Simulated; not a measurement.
# La6Tl2, PBE: a self-consistent calculation at fixed positions

Program: an electronic-structure code (development build), plane waves with its own PAW datasets. The cell is strained, with displaced atoms. It was generated, and needn't be a real material.

## Input

Lengths are in Å, energies in eV and positions fractional. Keys for the starting density, mixing and convergence are left out.

```yaml
crystal:
  lattice:
    - [5.147281, 0.013109, -5.078782]
    - [-0.046202, 5.102898, -0.059311]
    - [5.188347, -0.105514, 5.119848]
  atoms:
    - { symbol: La, position: [0.257937, 0.513415, 0.75417] }
    - { symbol: La, position: [0.716745, 0.490265, 0.243733] }
    - { symbol: La, position: [0.020958, 0.022234, 0.499171] }
    - { symbol: La, position: [0.492431, 0.962166, 0.973236] }
    - { symbol: La, position: [0.252072, 0.510221, 0.213508] }
    - { symbol: La, position: [0.739685, 0.504614, 0.752214] }
    - { symbol: Tl, position: [0.010374, 0.969428, 0.007019] }
    - { symbol: Tl, position: [0.506906, 0.053404, 0.518474] }
kpoints:
  mp_grid: { grid: [3, 4, 3], shift: [0.5, 0.5, 0.0] }
magnetization:
  spin_polarized: false
scf:
  occupations: { method: fermi_dirac, width: 0.1117 }
  lower_state_search: "off"
hamiltonian:
  pseudopotentials: { kind: paw }
  xc: pbe
basis:
  ecutwfc: 420
```

## Result

- Free energy: -60390.5032 eV per cell, -7548.8129 eV per atom (its zero depends on the PAW datasets)
- Energy extrapolated to zero smearing: -60390.2886 eV per cell
- Valence electrons: 92
- k-points at the start of the run: 18
- Spin: not polarised

Electrons near each atom are the smooth valence density's integral over a sphere (radii in Å: La 1.40, Tl 1.40). The spheres may overlap, only waves up to 11 Å⁻¹ are summed, and the values aren't ionic charges.

| Atom | Electrons |
|---|---|
| La 1 | 8.33 |
| La 2 | 8.25 |
| La 3 | 8.23 |
| La 4 | 8.35 |
| La 5 | 8.30 |
| La 6 | 8.29 |
| Tl 7 | 11.35 |
| Tl 8 | 11.37 |

Long-wave Fourier components of the smooth valence density, as its integral over the cell times exp(-iG·r), in electrons:

| h k l | d, Å | Re | Im |
|---|---|---|---|
| 0 0 1 | 7.286 | 2.77 | 2.56 |
| 1 0 0 | 7.230 | -3.15 | -2.10 |
| 1 0 1 | 5.167 | 5.63 | -4.20 |
| 0 1 0 | 5.101 | 4.68 | 0.18 |
| 1 0 -1 | 5.098 | 5.64 | 0.17 |
| 0 1 -1 | 4.237 | -1.18 | 5.89 |
| 1 1 0 | 4.176 | 3.82 | 1.31 |
| 1 -1 0 | 4.161 | 1.12 | -3.61 |
| 0 1 1 | 4.123 | -2.18 | 8.52 |
| 1 -1 1 | 3.663 | 5.55 | -0.08 |
| 1 1 -1 | 3.648 | 6.10 | 2.04 |
| 0 0 2 | 3.643 | 6.22 | -3.15 |
| 2 0 0 | 3.615 | 6.44 | -4.76 |
| 1 1 1 | 3.598 | 6.19 | -4.00 |

This state isn't known to be the ground state.
